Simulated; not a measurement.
# Si2Cs4F12, LDA: a self-consistent calculation at fixed positions

Program: an electronic-structure code (development build), plane waves with its own PAW datasets. The cell is a slab in vacuum. It was generated, and needn't be a real material.

## Input

Lengths are in Å, energies in eV and positions fractional. Keys for the starting density, mixing and convergence are left out.

```yaml
crystal:
  lattice:
    - [6.386514, 0.0, 0.0]
    - [3.431327, -5.289823, 0.0]
    - [0.0, 0.0, 24.72195057]
  atoms:
    - { symbol: Si, position: [0.187103, 0.139441, 0.39457845] }
    - { symbol: Si, position: [0.558055, 0.467592, 0.60831503] }
    - { symbol: Cs, position: [0.529026, 0.500067, 0.44603895] }
    - { symbol: Cs, position: [0.911092, 0.783702, 0.66447752] }
    - { symbol: Cs, position: [0.850916, 0.819323, 0.33552248] }
    - { symbol: Cs, position: [0.225776, 0.137441, 0.55421098] }
    - { symbol: F, position: [0.055409, 0.431741, 0.44128943] }
    - { symbol: F, position: [0.443902, 0.734669, 0.65334778] }
    - { symbol: F, position: [0.05672, 0.99952, 0.44043147] }
    - { symbol: F, position: [0.428619, 0.308319, 0.64786568] }
    - { symbol: F, position: [0.327174, 0.857469, 0.34554924] }
    - { symbol: F, position: [0.678558, 0.196763, 0.56144425] }
    - { symbol: F, position: [0.330445, 0.29582, 0.35190324] }
    - { symbol: F, position: [0.694269, 0.604115, 0.56211128] }
    - { symbol: F, position: [0.897861, 0.303298, 0.34599584] }
    - { symbol: F, position: [0.275662, 0.606309, 0.56074854] }
    - { symbol: F, position: [0.465602, 0.013999, 0.43954729] }
    - { symbol: F, position: [0.865671, 0.293334, 0.65342563] }
kpoints:
  mp_grid: { grid: [4, 4, 1], shift: [0.5, 0.5, 0.0] }
magnetization:
  spin_polarized: false
scf:
  occupations: { method: fermi_dirac }
hamiltonian:
  pseudopotentials: { kind: paw }
  xc: lda
basis:
  ecutwfc: 420
efield:
  axis: 3
  dipole_correction: true
```

## Result

- Free energy: -32780.1483 eV per cell, -1821.1194 eV per atom (its zero depends on the PAW datasets)
- Energy extrapolated to zero smearing: -32780.1483 eV per cell
- Valence electrons: 128
- k-points at the start of the run: 8
- Spin: not polarised

Electrons near each atom are the smooth valence density's integral over a sphere (radii in Å: Si 1.40, Cs 1.40, F 0.96). The spheres may overlap, only waves up to 11 Å⁻¹ are summed, and the values aren't ionic charges.

| Atom | Electrons |
|---|---|
| Si 1 | 4.11 |
| Si 2 | 4.50 |
| Cs 3 | 6.68 |
| Cs 4 | 6.67 |
| Cs 5 | 6.67 |
| Cs 6 | 6.68 |
| F 7 | 6.64 |
| F 8 | 6.67 |
| F 9 | 6.65 |
| F 10 | 6.66 |
| F 11 | 6.63 |
| F 12 | 6.67 |
| F 13 | 6.63 |
| F 14 | 6.66 |
| F 15 | 6.63 |
| F 16 | 6.65 |
| F 17 | 6.66 |
| F 18 | 6.63 |

Long-wave Fourier components of the smooth valence density, as its integral over the cell times exp(-iG·r), in electrons:

| h k l | d, Å | Re | Im |
|---|---|---|---|
| 0 0 1 | 24.722 | -95.0 | 0.24 |
| 0 0 2 | 12.361 | 23.1 | -0.46 |
| 0 0 3 | 8.241 | 32.2 | 0.52 |
| 0 0 4 | 6.181 | -38.5 | -0.19 |
| 1 1 0 | 5.575 | 4.76 | -10.5 |
| 1 1 1 | 5.439 | -8.75 | 18.8 |
| 1 1 -1 | 5.439 | 0.71 | -0.40 |
| 1 0 0 | 5.358 | -6.54 | -6.30 |
| 0 1 0 | 5.290 | -4.90 | -10.3 |
| 1 0 1 | 5.236 | -1.80 | -1.59 |
| 1 0 -1 | 5.236 | 15.0 | 14.6 |
| 0 1 1 | 5.173 | 1.79 | -0.19 |
| 0 1 -1 | 5.173 | 7.08 | 19.2 |
| 1 1 2 | 5.082 | 8.46 | -18.3 |

This state isn't known to be the ground state.
